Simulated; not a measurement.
# Ho11Ru5, PBE: a self-consistent calculation at fixed positions

Program: an electronic-structure code (development build), plane waves with its own PAW datasets. The system is an isolated atom, molecule or cluster in a periodic box.

## Input

Lengths are in Å, energies in eV and positions fractional. Keys for the starting density, mixing and convergence are left out.

```yaml
crystal:
  lattice:
    - [16.89191, 0.0, 0.0]
    - [0.0, 18.058255, 0.0]
    - [0.0, 0.0, 17.308929]
  atoms:
    - { symbol: Ho, position: [0.421550501, 0.424725397, 0.322395452] }
    - { symbol: Ru, position: [0.49736771, 0.568514525, 0.355416994] }
    - { symbol: Ho, position: [0.63026704, 0.426208346, 0.332005399] }
    - { symbol: Ho, position: [0.33035459, 0.560840873, 0.407525431] }
    - { symbol: Ho, position: [0.447255407, 0.690982329, 0.498719506] }
    - { symbol: Ho, position: [0.642308512, 0.612575145, 0.429028754] }
    - { symbol: Ho, position: [0.457332426, 0.309017671, 0.562406917] }
    - { symbol: Ru, position: [0.526081145, 0.322124043, 0.405937055] }
    - { symbol: Ru, position: [0.352029401, 0.412116827, 0.478299436] }
    - { symbol: Ho, position: [0.502052567, 0.490832365, 0.496774178] }
    - { symbol: Ho, position: [0.365901133, 0.442081552, 0.647063589] }
    - { symbol: Ru, position: [0.347478, 0.587159104, 0.572442466] }
    - { symbol: Ru, position: [0.542607354, 0.428259388, 0.645574673] }
    - { symbol: Ho, position: [0.656724219, 0.340024167, 0.51170183] }
    - { symbol: Ho, position: [0.66964541, 0.526985383, 0.608009517] }
    - { symbol: Ho, position: [0.476165869, 0.604714418, 0.677604548] }
kpoints:
  mp_grid: { grid: [1, 1, 1], shift: [0.0, 0.0, 0.0] }
magnetization:
  spin_polarized: false
scf:
  occupations: { method: fermi_dirac, width: 0.0821 }
  lower_state_search: "off"
hamiltonian:
  pseudopotentials: { kind: paw }
  xc: pbe
basis:
  ecutwfc: 420
```

## Result

- Free energy: -153863.1077 eV per cell, -9616.4442 eV per atom (its zero depends on the PAW datasets)
- Energy extrapolated to zero smearing: -153859.9214 eV per cell
- Valence electrons: 311
- k-points at the start of the run: 1
- Spin: not polarised

Electrons near each atom are the smooth valence density's integral over a sphere (radii in Å: Ho 1.40, Ru 1.40). The spheres may overlap, only waves up to 11 Å⁻¹ are summed, and the values aren't ionic charges.

| Atom | Electrons |
|---|---|
| Ho 1 | 18.98 |
| Ru 2 | 14.93 |
| Ho 3 | 18.91 |
| Ho 4 | 18.98 |
| Ho 5 | 18.93 |
| Ho 6 | 18.93 |
| Ho 7 | 18.98 |
| Ru 8 | 14.90 |
| Ru 9 | 14.89 |
| Ho 10 | 19.01 |
| Ho 11 | 18.97 |
| Ru 12 | 14.93 |
| Ru 13 | 14.91 |
| Ho 14 | 18.91 |
| Ho 15 | 18.93 |
| Ho 16 | 18.92 |

Long-wave Fourier components of the smooth valence density, as its integral over the cell times exp(-iG·r), in electrons:

| h k l | d, Å | Re | Im |
|---|---|---|---|
| 0 1 0 | 18.058 | -237 | -22.0 |
| 0 0 1 | 17.309 | -236 | -3.93 |
| 1 0 0 | 16.892 | -236 | -11.0 |
| 0 1 1 | 12.496 | 167 | 19.5 |
| 0 1 -1 | 12.496 | 181 | 12.5 |
| 1 1 0 | 12.336 | 188 | 29.2 |
| 1 -1 0 | 12.336 | 164 | -7.66 |
| 1 0 1 | 12.089 | 184 | 10.7 |
| 1 0 -1 | 12.089 | 169 | 5.40 |
| 1 1 1 | 10.046 | -133 | -27.6 |
| 1 1 -1 | 10.046 | -142 | -16.7 |
| 1 -1 1 | 10.046 | -127 | 5.06 |
| 1 -1 -1 | 10.046 | -105 | 6.18 |
| 0 2 0 | 9.029 | 85.0 | 18.6 |

This state isn't known to be the ground state.
